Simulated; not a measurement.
# Gd6Cu4, PBE: a self-consistent calculation at fixed positions

Program: an electronic-structure code (development build), plane waves with its own PAW datasets. The cell is a known structure type with other elements put in, at an estimated volume. It was generated, and needn't be a real material.

## Input

Lengths are in Å, energies in eV and positions fractional. Keys for the starting density, mixing and convergence are left out.

```yaml
crystal:
  lattice:
    - [0.0, 3.77317777, 0.0]
    - [6.8057922, -1.88658888, 0.0]
    - [2.76375425, 0.0, -9.36626799]
  atoms:
    - { symbol: Gd, position: [0.36797, 0.73594, 0.99821], spin: 7.0 }
    - { symbol: Gd, position: [0.63203, 0.26406, 0.00179], spin: 7.0 }
    - { symbol: Gd, position: [0.35598, 0.71196, 0.37046], spin: 7.0 }
    - { symbol: Gd, position: [0.64402, 0.28804, 0.62954], spin: 7.0 }
    - { symbol: Gd, position: [0.9029, 0.8058, 0.6728], spin: 7.0 }
    - { symbol: Gd, position: [0.0971, 0.1942, 0.3272], spin: 7.0 }
    - { symbol: Cu, position: [0.0358, 0.0716, 0.8568], spin: 1.0 }
    - { symbol: Cu, position: [0.9642, 0.9284, 0.1432], spin: 1.0 }
    - { symbol: Cu, position: [0.2423, 0.4846, 0.7732], spin: 1.0 }
    - { symbol: Cu, position: [0.7577, 0.5154, 0.2268], spin: 1.0 }
kpoints:
  mp_grid: { grid: [5, 3, 2], shift: [0.5, 0.5, 0.0] }
magnetization:
  spin_polarized: true
scf:
  occupations: { method: fermi_dirac }
hamiltonian:
  pseudopotentials: { kind: paw }
  xc: pbe
basis:
  ecutwfc: 420
```

## Result

- Free energy: -82495.8573 eV per cell, -8249.5857 eV per atom (its zero depends on the PAW datasets)
- Energy extrapolated to zero smearing: -82495.6431 eV per cell
- Valence electrons: 184
- k-points at the start of the run: 16
- Spin: collinear
- Total spin moment of the cell: about 44.8 μB

Electrons near each atom are the smooth valence density's integral over a sphere (radii in Å: Gd 1.40, Cu 1.40). The spheres may overlap, only waves up to 11 Å⁻¹ are summed, and the values aren't ionic charges. The spin moments are the program's own, from other spheres that don't overlap.

| Atom | Electrons | Spin moment, μB |
|---|---|---|
| Gd 1 | 15.74 | 7.01 |
| Gd 2 | 15.74 | 7.01 |
| Gd 3 | 15.70 | 7.05 |
| Gd 4 | 15.70 | 7.05 |
| Gd 5 | 15.70 | 7.07 |
| Gd 6 | 15.70 | 7.07 |
| Cu 7 | 18.62 | 0.01 |
| Cu 8 | 18.62 | 0.01 |
| Cu 9 | 18.60 | 0.02 |
| Cu 10 | 18.60 | 0.02 |

Long-wave Fourier components of the smooth valence density, as its integral over the cell times exp(-iG·r), in electrons:

| h k l | d, Å | Re | Im |
|---|---|---|---|
| 0 0 1 | 9.366 | 23.2 | 0.00 |
| 0 1 0 | 6.527 | -2.82 | 0.00 |
| 0 1 1 | 6.249 | 23.4 | 0.00 |
| 0 1 -1 | 4.761 | 0.73 | 0.00 |
| 0 0 2 | 4.683 | -29.6 | 0.00 |
| 0 1 2 | 4.448 | 26.9 | 0.00 |
| 1 0 0 | 3.625 | 20.8 | 0.00 |
| 1 -1 0 | 3.625 | 20.8 | 0.00 |
| 1 0 1 | 3.474 | 15.3 | 0.00 |
| 1 -1 -1 | 3.474 | 15.3 | 0.00 |
| 0 2 1 | 3.395 | 8.14 | 0.00 |
| 0 1 -2 | 3.379 | 7.99 | 0.00 |
| 1 0 -1 | 3.295 | -6.89 | 0.00 |
| 1 -1 1 | 3.295 | -6.90 | 0.00 |

This state isn't known to be the ground state.
